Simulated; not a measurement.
# Ag2Be4, a composed functional: a self-consistent calculation at fixed positions

Program: an electronic-structure code (development build), plane waves with its own PAW datasets. The cell is a known structure type with other elements put in, at an estimated volume, with no exact symmetry. It was generated, and needn't be a real material.

## Input

Lengths are in Å, energies in eV and positions fractional. Keys for the starting density, mixing and convergence are left out.

```yaml
crystal:
  lattice:
    - [-0.02198075, 3.1373205, 3.17318458]
    - [3.14301417, -0.03786487, 3.1890687]
    - [3.20830587, 3.21849733, -0.10315758]
  atoms:
    - { symbol: Ag, position: [0.01282, 0.9986, 0.997516] }
    - { symbol: Ag, position: [0.256966, 0.23857, 0.246355] }
    - { symbol: Be, position: [0.621768, 0.633442, 0.6187] }
    - { symbol: Be, position: [0.133886, 0.621807, 0.614696] }
    - { symbol: Be, position: [0.626465, 0.622307, 0.125816] }
    - { symbol: Be, position: [0.631551, 0.122279, 0.615299] }
kpoints:
  mp_grid: { grid: [5, 5, 5], shift: [0.0, 0.5, 0.5] }
magnetization:
  spin_polarized: false
scf:
  occupations: { method: fermi_dirac, width: 0.12 }
  lower_state_search: "off"
hamiltonian:
  pseudopotentials: { kind: paw }
  xc: { exchange: { pbe: 0.65, slater: 0.35 }, correlation: lyp }
basis:
  ecutwfc: 420
```

## Result

- Free energy: -15404.0776 eV per cell, -2567.3463 eV per atom (its zero depends on the PAW datasets)
- Energy extrapolated to zero smearing: -15404.0518 eV per cell
- Valence electrons: 46
- k-points at the start of the run: 63
- Spin: not polarised

Electrons near each atom are the smooth valence density's integral over a sphere (radii in Å: Ag 1.40, Be 1.31). The spheres may overlap, only waves up to 11 Å⁻¹ are summed, and the values aren't ionic charges.

| Atom | Electrons |
|---|---|
| Ag 1 | 18.32 |
| Ag 2 | 18.33 |
| Be 3 | 2.10 |
| Be 4 | 2.09 |
| Be 5 | 2.07 |
| Be 6 | 2.09 |

Long-wave Fourier components of the smooth valence density, as its integral over the cell times exp(-iG·r), in electrons:

| h k l | d, Å | Re | Im |
|---|---|---|---|
| 0 0 1 | 3.797 | 13.4 | -13.0 |
| 0 1 0 | 3.695 | 14.1 | -12.8 |
| 1 0 0 | 3.671 | 12.3 | -14.1 |
| 1 1 1 | 3.638 | 12.2 | 12.1 |
| 1 1 0 | 3.230 | 0.00 | -1.32 |
| 1 0 1 | 3.195 | 0.04 | -0.59 |
| 0 1 1 | 3.186 | 0.04 | -0.94 |
| 0 1 -1 | 2.314 | 20.0 | 0.38 |
| 1 0 -1 | 2.299 | 19.8 | -1.61 |
| 1 1 2 | 2.271 | 19.5 | 0.37 |
| 1 -1 0 | 2.241 | 19.2 | -1.92 |
| 1 2 1 | 2.238 | 19.2 | 0.73 |
| 2 1 1 | 2.231 | 19.1 | -1.23 |
| 1 1 -1 | 1.981 | 8.21 | -8.91 |

This state isn't known to be the ground state.
